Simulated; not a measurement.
# Hg2P2S6, a composed functional: a self-consistent calculation at fixed positions

Program: an electronic-structure code (development build), plane waves with its own PAW datasets. The cell is a known structure type with other elements put in, then strained and with its atoms displaced. It was generated, and needn't be a real material.

## Input

Lengths are in Å, energies in eV and positions fractional. Keys for the starting density, mixing and convergence are left out.

```yaml
crystal:
  lattice:
    - [3.115708, 5.334322, -0.000644]
    - [-3.07063, 5.308297, -0.022745]
    - [-3.062587, 1.746659, 6.534941]
  atoms:
    - { symbol: Hg, position: [0.31968, 0.343029, 0.988754] }
    - { symbol: Hg, position: [0.668867, 0.656357, 0.007489] }
    - { symbol: P, position: [0.062185, 0.888058, 0.165578] }
    - { symbol: P, position: [0.935008, 0.120012, 0.821231] }
    - { symbol: S, position: [0.755101, 0.138062, 0.259412] }
    - { symbol: S, position: [0.088932, 0.507604, 0.260405] }
    - { symbol: S, position: [0.401082, 0.837008, 0.255776] }
    - { symbol: S, position: [0.234397, 0.863764, 0.746973] }
    - { symbol: S, position: [0.903062, 0.49291, 0.740368] }
    - { symbol: S, position: [0.607188, 0.160084, 0.740639] }
kpoints:
  mp_grid: { grid: [4, 4, 3], shift: [0.0, 0.0, 0.0] }
magnetization:
  spin_polarized: false
scf:
  occupations: { method: fermi_dirac, width: 0.0197 }
  lower_state_search: "off"
hamiltonian:
  pseudopotentials: { kind: paw }
  xc: { exchange: { rpbe: 0.42, rpw86: 0.58 }, correlation: lyp }
basis:
  ecutwfc: 420
```

## Result

- Free energy: -34712.8267 eV per cell, -3471.2827 eV per atom (its zero depends on the PAW datasets)
- Energy extrapolated to zero smearing: -34712.8267 eV per cell
- Valence electrons: 86
- k-points at the start of the run: 26
- Spin: not polarised

Electrons near each atom are the smooth valence density's integral over a sphere (radii in Å: Hg 1.40, P 1.39, S 1.32). The spheres may overlap, only waves up to 11 Å⁻¹ are summed, and the values aren't ionic charges.

| Atom | Electrons |
|---|---|
| Hg 1 | 18.55 |
| Hg 2 | 18.56 |
| P 3 | 5.37 |
| P 4 | 5.66 |
| S 5 | 5.37 |
| S 6 | 5.42 |
| S 7 | 5.46 |
| S 8 | 5.50 |
| S 9 | 5.48 |
| S 10 | 5.51 |

Long-wave Fourier components of the smooth valence density, as the integral over the cell of the density times exp(-iG·r), in electrons:

| h k l | d, Å | Re | Im |
|---|---|---|---|
| 0 0 1 | 6.550 | 37.7 | 0.56 |
| 1 0 0 | 5.183 | -8.08 | -0.09 |
| 1 1 0 | 5.142 | -9.14 | -0.70 |
| 0 1 1 | 5.132 | -9.13 | 0.21 |
| 1 0 -1 | 4.703 | -10.4 | -1.10 |
| 0 1 0 | 4.700 | -11.6 | -0.14 |
| 1 1 1 | 4.670 | -11.0 | -0.54 |
| 1 0 1 | 3.631 | -12.2 | -0.46 |
| 1 1 -1 | 3.617 | -12.9 | -0.88 |
| 0 1 2 | 3.597 | -13.6 | -0.25 |
| 0 0 2 | 3.275 | 6.58 | 0.58 |
| 0 1 -1 | 3.175 | -17.3 | 0.25 |
| 1 0 -2 | 3.165 | -16.1 | -0.51 |
| 1 1 2 | 3.155 | -16.8 | -0.85 |

This state isn't known to be the ground state.
